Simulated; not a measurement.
# Co2Sb2S2, PBE +U: a self-consistent calculation at fixed positions

Program: an electronic-structure code (development build), plane waves with its own PAW datasets. The cell is strained, with displaced atoms. It was generated, and needn't be a real material.

## Input

Lengths are in Å, energies in eV and positions fractional. Keys for the starting density, mixing and convergence are left out.

```yaml
crystal:
  lattice:
    - [4.877078, 0.005573, -0.009571]
    - [0.006692, 5.859029, -0.021918]
    - [-0.007086, -0.013513, 3.615186]
  atoms:
    - { symbol: Co, position: [0.308899, 0.99975, 0.993763] }
    - { symbol: Co, position: [0.712924, 0.483768, 0.45584] }
    - { symbol: Sb, position: [0.035555, 0.382063, 0.972352] }
    - { symbol: Sb, position: [0.958645, 0.882988, 0.498078] }
    - { symbol: S, position: [0.445442, 0.615303, 0.013148] }
    - { symbol: S, position: [0.534552, 0.123216, 0.480791] }
kpoints:
  mp_grid: { grid: [4, 3, 5], shift: [0.5, 0.0, 0.0] }
magnetization:
  spin_polarized: true
scf:
  occupations: { method: fermi_dirac }
hamiltonian:
  pseudopotentials: { kind: paw }
  xc: pbe
  hubbard:
    projectors: all-electron-ortho-atomic
    sites: [{ species: Co, l: d, u_eff: 1.65 }]
    double_counting: amf
basis:
  ecutwfc: 420
```

## Result

- Free energy: -25027.4835 eV per cell, -4171.2473 eV per atom (its zero depends on the PAW datasets)
- Energy extrapolated to zero smearing: -25027.4624 eV per cell
- Valence electrons: 76
- k-points at the start of the run: 30
- Spin: collinear, with every site's spin moment under 0.01 μB

Electrons near each atom are the smooth valence density's integral over a sphere (radii in Å: Co 1.39, Sb 1.40, S 1.32). The spheres may overlap, only waves up to 11 Å⁻¹ are summed, and the values aren't ionic charges.

| Atom | Electrons |
|---|---|
| Co 1 | 17.10 |
| Co 2 | 17.12 |
| Sb 3 | 13.27 |
| Sb 4 | 13.18 |
| S 5 | 5.50 |
| S 6 | 5.54 |

Long-wave Fourier components of the smooth valence density, as its integral over the cell times exp(-iG·r), in electrons:

| h k l | d, Å | Re | Im |
|---|---|---|---|
| 0 1 0 | 5.859 | -0.04 | -1.79 |
| 1 0 0 | 4.877 | 5.83 | 0.51 |
| 1 1 0 | 3.752 | -2.48 | -21.0 |
| 1 -1 0 | 3.744 | -1.20 | -21.8 |
| 0 0 1 | 3.615 | 0.39 | -2.30 |
| 0 1 -1 | 3.087 | 7.14 | -9.87 |
| 0 1 1 | 3.066 | 8.54 | -4.46 |
| 0 2 0 | 2.929 | 26.7 | 14.9 |
| 1 0 -1 | 2.910 | -5.86 | -31.1 |
| 1 0 1 | 2.899 | 2.42 | -26.2 |
| 1 1 -1 | 2.614 | -14.2 | -10.5 |
| 1 -1 1 | 2.603 | -18.2 | 11.5 |
| 1 -1 -1 | 2.598 | -10.4 | 14.1 |
| 1 1 1 | 2.593 | -17.5 | -15.3 |

This state isn't known to be the ground state.
